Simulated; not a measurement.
# Dy4Si4Pt4, r2SCAN: a self-consistent calculation at fixed positions

Program: an electronic-structure code (development build), plane waves with its own PAW datasets. The cell is a known structure type with other elements put in, at an estimated volume. It was generated, and needn't be a real material.

## Input

Lengths are in Å, energies in eV and positions fractional. Keys for the starting density, mixing and convergence are left out.

```yaml
crystal:
  lattice:
    - [6.892691, 0.0, 0.0]
    - [0.0, 4.293404, 0.0]
    - [0.0, 0.0, 7.443278]
  atoms:
    - { symbol: Dy, position: [0.005, 0.25, 0.703] }
    - { symbol: Dy, position: [0.495, 0.75, 0.203] }
    - { symbol: Dy, position: [0.505, 0.25, 0.797] }
    - { symbol: Dy, position: [0.995, 0.75, 0.297] }
    - { symbol: Si, position: [0.327, 0.25, 0.422] }
    - { symbol: Si, position: [0.173, 0.75, 0.922] }
    - { symbol: Si, position: [0.827, 0.25, 0.078] }
    - { symbol: Si, position: [0.673, 0.75, 0.578] }
    - { symbol: Pt, position: [0.182, 0.25, 0.084] }
    - { symbol: Pt, position: [0.318, 0.75, 0.584] }
    - { symbol: Pt, position: [0.682, 0.25, 0.416] }
    - { symbol: Pt, position: [0.818, 0.75, 0.916] }
kpoints:
  mp_grid: { grid: [3, 4, 3], shift: [0.0, 0.5, 0.5] }
magnetization:
  spin_polarized: false
scf:
  occupations: { method: fermi_dirac }
  lower_state_search: standard
hamiltonian:
  pseudopotentials: { kind: paw }
  xc: r2scan
basis:
  ecutwfc: 500
```

## Result

- Free energy: -95171.2438 eV per cell, -7930.9370 eV per atom (its zero depends on the PAW datasets)
- Energy extrapolated to zero smearing: -95170.6838 eV per cell
- Valence electrons: 168
- k-points at the start of the run: 8
- Spin: not polarised

Electrons near each atom are the smooth valence density's integral over a sphere (radii in Å: Dy 1.40, Si 1.40, Pt 1.40). The spheres may overlap, only waves up to 11 Å⁻¹ are summed, and the values aren't ionic charges.

| Atom | Electrons |
|---|---|
| Dy 1 | 17.92 |
| Dy 2 | 17.92 |
| Dy 3 | 17.92 |
| Dy 4 | 17.92 |
| Si 5 | 3.67 |
| Si 6 | 3.67 |
| Si 7 | 3.67 |
| Si 8 | 3.67 |
| Pt 9 | 17.28 |
| Pt 10 | 17.28 |
| Pt 11 | 17.28 |
| Pt 12 | 17.28 |

Long-wave Fourier components of the smooth valence density, as its integral over the cell times exp(-iG·r), in electrons:

| h k l | d, Å | Re | Im |
|---|---|---|---|
| 1 0 1 | 5.057 | 6.51 | 0.00 |
| 1 0 -1 | 5.057 | 6.51 | 0.00 |
| 0 0 2 | 3.722 | -18.8 | 0.00 |
| 0 1 1 | 3.719 | 26.0 | 0.00 |
| 0 1 -1 | 3.719 | -26.0 | 0.00 |
| 2 0 0 | 3.446 | 19.5 | 0.00 |
| 1 0 2 | 3.275 | -34.2 | 0.00 |
| 1 0 -2 | 3.275 | 34.2 | 0.00 |
| 1 1 1 | 3.273 | -32.2 | 0.00 |
| 1 1 -1 | 3.273 | -32.2 | 0.00 |
| 1 -1 1 | 3.273 | 32.2 | 0.00 |
| 1 -1 -1 | 3.273 | 32.2 | 0.00 |
| 2 0 1 | 3.127 | -12.1 | 0.00 |
| 2 0 -1 | 3.127 | 12.1 | 0.00 |

This state isn't known to be the ground state.
